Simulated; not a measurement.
# Rh2La2In4, ωPBEh: a self-consistent calculation at fixed positions

Program: an electronic-structure code (development build), plane waves with its own PAW datasets. The cell is strained, with displaced atoms. It was generated, and needn't be a real material.

## Input

Lengths are in Å, energies in eV and positions fractional. Keys for the starting density, mixing and convergence are left out.

```yaml
crystal:
  lattice:
    - [4.348143, 0.034397, 0.038569]
    - [2.134713, -5.122113, -0.010562]
    - [-0.06842, -0.046272, -7.932576]
  atoms:
    - { symbol: Rh, position: [0.761662, 0.455067, 0.728415] }
    - { symbol: Rh, position: [0.191788, 0.597206, 0.271631] }
    - { symbol: La, position: [0.081862, 0.883848, 0.739112] }
    - { symbol: La, position: [0.947949, 0.133092, 0.242357] }
    - { symbol: In, position: [0.37703, 0.286847, 0.947957] }
    - { symbol: In, position: [0.684134, 0.724003, 0.447524] }
    - { symbol: In, position: [0.658104, 0.677743, 0.07284] }
    - { symbol: In, position: [0.336254, 0.268012, 0.571139] }
kpoints:
  mp_grid: { grid: [3, 2, 1], shift: [0, 0, 0] }
magnetization:
  spin_polarized: false
scf:
  occupations: { method: fermi_dirac, width: 0.011 }
hamiltonian:
  pseudopotentials: { kind: paw }
  xc: wpbeh
basis:
  ecutwfc: 420
```

## Result

The hybrid ran on the mesh above. Its free energy and density were then corrected to a 5×4×3 mesh, by adding the change that a PBE run showed between the two meshes.

- Free energy: -47705.3106 eV per cell, -5963.1638 eV per atom (its zero depends on the PAW datasets)
- Valence electrons: 108
- k-points at the start of the run: 4
- Spin: not polarised

Electrons near each atom are the smooth valence density's integral over a sphere (radii in Å: Rh 1.40, La 1.40, In 1.40). The spheres may overlap, only waves up to 11 Å⁻¹ are summed, and the values aren't ionic charges.

| Atom | Electrons |
|---|---|
| Rh 1 | 16.44 |
| Rh 2 | 16.49 |
| La 3 | 8.24 |
| La 4 | 8.26 |
| In 5 | 11.56 |
| In 6 | 11.75 |
| In 7 | 11.60 |
| In 8 | 11.66 |

Long-wave Fourier components of the smooth valence density, as its integral over the cell times exp(-iG·r), in electrons:

| h k l | d, Å | Re | Im |
|---|---|---|---|
| 0 0 1 | 7.931 | -4.57 | -0.14 |
| 0 1 0 | 5.139 | -25.2 | 2.86 |
| 0 1 1 | 4.335 | 16.4 | -2.82 |
| 0 1 -1 | 4.290 | -16.9 | -2.38 |
| 1 0 0 | 4.026 | -3.97 | 1.69 |
| 1 1 0 | 3.982 | -8.05 | -1.15 |
| 0 0 2 | 3.966 | -10.6 | -4.68 |
| 1 0 -1 | 3.620 | 4.76 | 4.78 |
| 1 1 -1 | 3.575 | -6.69 | -0.12 |
| 1 0 1 | 3.561 | -12.0 | -4.47 |
| 1 1 1 | 3.542 | 14.5 | -0.09 |
| 0 1 2 | 3.157 | 5.04 | -2.14 |
| 0 1 -2 | 3.122 | 11.2 | -4.68 |
| 1 0 -2 | 2.855 | -26.2 | -0.16 |

This state isn't known to be the ground state.
